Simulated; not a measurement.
# Ho2Fe2Co4, r2SCAN: a self-consistent calculation at fixed positions

Program: an electronic-structure code (development build), plane waves with its own PAW datasets. The cell is a known structure type with other elements put in, at an estimated volume. It was generated, and needn't be a real material.

## Input

Lengths are in Å, energies in eV and positions fractional. Keys for the starting density, mixing and convergence are left out.

```yaml
crystal:
  lattice:
    - [3.797112, 0.0, 0.0]
    - [1.898556, -7.897472, 0.0]
    - [0.0, 0.0, -3.724556]
  atoms:
    - { symbol: Ho, position: [0.1028, 0.7944, 0.75] }
    - { symbol: Ho, position: [0.8972, 0.2056, 0.25] }
    - { symbol: Fe, position: [0.7527, 0.4946, 0.75] }
    - { symbol: Fe, position: [0.2473, 0.5054, 0.25] }
    - { symbol: Co, position: [0.4614, 0.0772, 0.75] }
    - { symbol: Co, position: [0.5386, 0.9228, 0.25] }
    - { symbol: Co, position: [0.3232, 0.3536, 0.75] }
    - { symbol: Co, position: [0.6768, 0.6464, 0.25] }
kpoints:
  mp_grid: { grid: [5, 3, 5], shift: [0.0, 0.5, 0.0] }
magnetization:
  spin_polarized: false
scf:
  occupations: { method: methfessel_paxton, width: 0.0317 }
hamiltonian:
  pseudopotentials: { kind: paw }
  xc: r2scan
basis:
  ecutwfc: 500
```

## Result

- Free energy: -52149.6817 eV per cell, -6518.7102 eV per atom (its zero depends on the PAW datasets)
- Energy extrapolated to zero smearing: -52149.6814 eV per cell
- Valence electrons: 142
- k-points at the start of the run: 24
- Spin: not polarised

Electrons near each atom are the smooth valence density's integral over a sphere (radii in Å: Ho 1.40, Fe 1.40, Co 1.39). The spheres may overlap, only waves up to 11 Å⁻¹ are summed, and the values aren't ionic charges.

| Atom | Electrons |
|---|---|
| Ho 1 | 19.04 |
| Ho 2 | 19.04 |
| Fe 3 | 16.42 |
| Fe 4 | 16.42 |
| Co 5 | 17.16 |
| Co 6 | 17.16 |
| Co 7 | 17.55 |
| Co 8 | 17.55 |

Long-wave Fourier components of the smooth valence density, as its integral over the cell times exp(-iG·r), in electrons:

| h k l | d, Å | Re | Im |
|---|---|---|---|
| 0 1 0 | 7.897 | -10.5 | 0.00 |
| 0 2 0 | 3.949 | 7.57 | 0.00 |
| 1 0 0 | 3.692 | -14.2 | 0.00 |
| 1 1 0 | 3.692 | -14.2 | 0.00 |
| 0 1 1 | 3.369 | 6.46 | 0.00 |
| 0 1 -1 | 3.369 | -6.46 | 0.00 |
| 1 2 0 | 3.080 | -5.08 | 0.00 |
| 1 -1 0 | 3.080 | -5.10 | 0.00 |
| 0 2 1 | 2.709 | -18.0 | 0.00 |
| 0 2 -1 | 2.709 | 18.0 | 0.00 |
| 0 3 0 | 2.632 | -14.8 | 0.00 |
| 1 0 1 | 2.622 | 20.2 | 0.00 |
| 1 0 -1 | 2.622 | -20.2 | 0.00 |
| 1 1 1 | 2.622 | -20.2 | 0.00 |

This state isn't known to be the ground state.
